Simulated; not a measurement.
# Ni3Sb2Te4, a composed functional: a self-consistent calculation at fixed positions

Program: an electronic-structure code (development build), plane waves with its own PAW datasets. The cell is a crystal's, with a point defect. It was generated, and needn't be a real material.

## Input

Lengths are in Å, energies in eV and positions fractional. Keys for the starting density, mixing and convergence are left out.

```yaml
crystal:
  lattice:
    - [1.966061, 3.395953, -0.002145]
    - [-1.931554, 3.37603, -0.00965]
    - [0.030108, -0.027319, 15.583331]
  atoms:
    - { symbol: Ni, position: [0.018142, 0.990645, 0.668555] }
    - { symbol: Ni, position: [0.010464, 0.993872, 0.335938] }
    - { symbol: Ni, position: [0.971635, 0.023972, 0.82562] }
    - { symbol: Sb, position: [0.327349, 0.36983, 0.256345] }
    - { symbol: Sb, position: [0.705258, 0.638214, 0.746] }
    - { symbol: Te, position: [0.35139, 0.328379, 0.582367] }
    - { symbol: Te, position: [0.645996, 0.690654, 0.078989] }
    - { symbol: Te, position: [0.327859, 0.337928, 0.919672] }
    - { symbol: Te, position: [0.7025, 0.650635, 0.404177] }
kpoints:
  mp_grid: { grid: [5, 5, 2], shift: [0.5, 0.5, 0.0] }
magnetization:
  spin_polarized: false
scf:
  occupations: { method: fermi_dirac, width: 0.0728 }
  lower_state_search: "off"
hamiltonian:
  pseudopotentials: { kind: paw }
  xc: { exchange: r2scan, correlation: pbe }
basis:
  ecutwfc: 500
```

## Result

- Free energy: -58509.7479 eV per cell, -6501.0831 eV per atom (its zero depends on the PAW datasets)
- Energy extrapolated to zero smearing: -58509.7025 eV per cell
- Valence electrons: 148
- k-points at the start of the run: 26
- Spin: not polarised

Electrons near each atom are the smooth valence density's integral over a sphere (radii in Å: Ni 1.38, Sb 1.40, Te 1.40). The spheres may overlap, only waves up to 11 Å⁻¹ are summed, and the values aren't ionic charges.

| Atom | Electrons |
|---|---|
| Ni 1 | 17.93 |
| Ni 2 | 18.08 |
| Ni 3 | 17.85 |
| Sb 4 | 13.04 |
| Sb 5 | 13.28 |
| Te 6 | 14.10 |
| Te 7 | 13.88 |
| Te 8 | 14.00 |
| Te 9 | 14.21 |

Long-wave Fourier components of the smooth valence density, as its integral over the cell times exp(-iG·r), in electrons:

| h k l | d, Å | Re | Im |
|---|---|---|---|
| 0 0 1 | 15.583 | -9.69 | 15.1 |
| 0 0 2 | 7.792 | -25.8 | 16.0 |
| 0 0 3 | 5.194 | 23.3 | -3.46 |
| 0 0 4 | 3.896 | -22.5 | -16.6 |
| 1 0 0 | 3.393 | 15.4 | 1.38 |
| 1 1 0 | 3.386 | 13.6 | 1.49 |
| 0 1 0 | 3.363 | 10.2 | -0.34 |
| 1 0 1 | 3.316 | -11.0 | 14.6 |
| 1 0 -1 | 3.314 | -7.89 | -12.8 |
| 1 1 -1 | 3.311 | -7.27 | -12.7 |
| 1 1 1 | 3.306 | -8.31 | 11.3 |
| 0 1 -1 | 3.291 | -11.4 | -13.0 |
| 0 1 1 | 3.284 | -1.11 | 13.3 |
| 0 0 5 | 3.117 | -4.65 | -5.39 |

This state isn't known to be the ground state.
